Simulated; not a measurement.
# Ir6Hf2B8, r2SCAN: a self-consistent calculation at fixed positions

Program: an electronic-structure code (development build), plane waves with its own PAW datasets. The cell is strained, with displaced atoms. It was generated, and needn't be a real material.

## Input

Lengths are in Å, energies in eV and positions fractional. Keys for the starting density, mixing and convergence are left out.

```yaml
crystal:
  lattice:
    - [7.383515, 0.013742, -0.02736]
    - [-3.679857, 6.60268, 0.022561]
    - [-0.01264, 0.004737, 3.449828]
  atoms:
    - { symbol: Ir, position: [0.069556, 0.329695, 0.234321] }
    - { symbol: Ir, position: [0.746973, 0.064698, 0.741281] }
    - { symbol: Ir, position: [0.687021, 0.76578, 0.256921] }
    - { symbol: Ir, position: [0.919738, 0.650725, 0.751893] }
    - { symbol: Ir, position: [0.24631, 0.912148, 0.228723] }
    - { symbol: Ir, position: [0.325186, 0.257319, 0.748766] }
    - { symbol: Hf, position: [0.337683, 0.670275, 0.755082] }
    - { symbol: Hf, position: [0.66173, 0.337684, 0.285852] }
    - { symbol: B, position: [0.010261, 0.003679, 0.993046] }
    - { symbol: B, position: [0.99263, 0.999272, 0.506429] }
    - { symbol: B, position: [0.399068, 0.457111, 0.264149] }
    - { symbol: B, position: [0.957441, 0.396311, 0.748069] }
    - { symbol: B, position: [0.553916, 0.95421, 0.23412] }
    - { symbol: B, position: [0.603309, 0.550132, 0.743881] }
    - { symbol: B, position: [0.037777, 0.607089, 0.267426] }
    - { symbol: B, position: [0.439066, 0.045192, 0.735019] }
kpoints:
  mp_grid: { grid: [3, 3, 5], shift: [0.0, 0.0, 0.5] }
magnetization:
  spin_polarized: false
scf:
  occupations: { method: gaussian, width: 0.0527 }
  lower_state_search: "off"
hamiltonian:
  pseudopotentials: { kind: paw }
  xc: r2scan
basis:
  ecutwfc: 500
```

## Result

- Free energy: -104418.5162 eV per cell, -6526.1573 eV per atom (its zero depends on the PAW datasets)
- Energy extrapolated to zero smearing: -104418.5113 eV per cell
- Valence electrons: 178
- k-points at the start of the run: 23
- Spin: not polarised

Electrons near each atom are the smooth valence density's integral over a sphere (radii in Å: Ir 1.40, Hf 1.40, B 1.15). The spheres may overlap, only waves up to 11 Å⁻¹ are summed, and the values aren't ionic charges.

| Atom | Electrons |
|---|---|
| Ir 1 | 16.62 |
| Ir 2 | 16.60 |
| Ir 3 | 16.56 |
| Ir 4 | 16.81 |
| Ir 5 | 16.63 |
| Ir 6 | 16.54 |
| Hf 7 | 24.23 |
| Hf 8 | 24.24 |
| B 9 | 3.26 |
| B 10 | 3.26 |
| B 11 | 3.24 |
| B 12 | 3.45 |
| B 13 | 3.40 |
| B 14 | 3.29 |
| B 15 | 3.56 |
| B 16 | 3.27 |

Long-wave Fourier components of the smooth valence density, as the integral over the cell of the density times exp(-iG·r), in electrons:

| h k l | d, Å | Re | Im |
|---|---|---|---|
| 0 1 0 | 6.609 | -11.2 | 1.61 |
| 1 0 0 | 6.456 | -9.33 | 1.30 |
| 1 -1 0 | 6.436 | -10.7 | 1.00 |
| 1 1 0 | 3.790 | 8.13 | 0.35 |
| 1 -2 0 | 3.778 | 11.9 | 7.35 |
| 2 -1 0 | 3.692 | 8.31 | 1.82 |
| 0 0 1 | 3.450 | -2.50 | 0.79 |
| 0 2 0 | 3.305 | -27.5 | 4.60 |
| 2 0 0 | 3.228 | -30.0 | 1.06 |
| 2 -2 0 | 3.218 | -32.1 | 2.46 |
| 0 1 1 | 3.062 | -13.7 | 2.46 |
| 0 1 -1 | 3.055 | 18.0 | 4.78 |
| 1 -1 -1 | 3.050 | 18.2 | 3.36 |
| 1 0 -1 | 3.049 | -14.1 | -5.02 |

This state isn't known to be the ground state.
